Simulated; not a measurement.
# ReNiC6Sr2, r2SCAN: a self-consistent calculation at fixed positions

Program: an electronic-structure code (development build), plane waves with its own PAW datasets. The cell is a known structure type with other elements put in, at an estimated volume. It was generated, and needn't be a real material.

## Input

Lengths are in Å, energies in eV and positions fractional. Keys for the starting density, mixing and convergence are left out.

```yaml
crystal:
  lattice:
    - [0.0, 5.451901, 0.0]
    - [5.451901, 0.0, 0.0]
    - [2.725951, 2.725951, -3.89234]
  atoms:
    - { symbol: Re, position: [0.5, 0.5, 0.0] }
    - { symbol: Ni, position: [0.0, 0.0, 0.0] }
    - { symbol: C, position: [0.2277, 0.2861, 0.0] }
    - { symbol: C, position: [0.2861, 0.7723, 0.0] }
    - { symbol: C, position: [0.7723, 0.7139, 0.0] }
    - { symbol: C, position: [0.7139, 0.2277, 0.0] }
    - { symbol: C, position: [0.2571, 0.2571, 0.4858] }
    - { symbol: C, position: [0.7429, 0.7429, 0.5142] }
    - { symbol: Sr, position: [0.75, 0.25, 0.5] }
    - { symbol: Sr, position: [0.25, 0.75, 0.5] }
kpoints:
  mp_grid: { grid: [4, 4, 5], shift: [0.0, 0.0, 0.0] }
magnetization:
  spin_polarized: false
scf:
  occupations: { method: cold, width: 0.1583 }
  lower_state_search: "off"
hamiltonian:
  pseudopotentials: { kind: paw }
  xc: r2scan
basis:
  ecutwfc: 500
```

## Result

- Free energy: -25331.3038 eV per cell, -2533.1304 eV per atom (its zero depends on the PAW datasets)
- Energy extrapolated to zero smearing: -25331.3063 eV per cell
- Valence electrons: 77
- k-points at the start of the run: 42
- Spin: not polarised

Electrons near each atom are the smooth valence density's integral over a sphere (radii in Å: Re 1.40, Ni 1.38, C 1.06, Sr 1.40). The spheres may overlap, only waves up to 11 Å⁻¹ are summed, and the values aren't ionic charges.

| Atom | Electrons |
|---|---|
| Re 1 | 15.51 |
| Ni 2 | 18.66 |
| C 3 | 3.79 |
| C 4 | 3.79 |
| C 5 | 3.79 |
| C 6 | 3.79 |
| C 7 | 3.76 |
| C 8 | 3.76 |
| Sr 9 | 8.27 |
| Sr 10 | 8.27 |

Long-wave Fourier components of the smooth valence density, as its integral over the cell times exp(-iG·r), in electrons:

| h k l | d, Å | Re | Im |
|---|---|---|---|
| 0 1 0 | 4.466 | 3.63 | 0.00 |
| 1 0 0 | 4.466 | 3.63 | 0.00 |
| 1 0 1 | 4.466 | 3.63 | 0.00 |
| 0 1 1 | 4.466 | 3.63 | 0.00 |
| 0 0 1 | 3.892 | 18.9 | 0.00 |
| 1 1 1 | 3.855 | 18.4 | 0.00 |
| 1 -1 0 | 3.855 | 18.4 | 0.00 |
| 1 1 0 | 2.739 | 24.1 | 0.00 |
| 1 -1 1 | 2.739 | 24.1 | 0.00 |
| 1 1 2 | 2.739 | 24.1 | 0.00 |
| 1 -1 -1 | 2.739 | 24.1 | 0.00 |
| 0 2 1 | 2.726 | 24.9 | 0.00 |
| 2 0 1 | 2.726 | 24.9 | 0.00 |
| 0 1 2 | 2.343 | 5.98 | 0.00 |

This state isn't known to be the ground state.
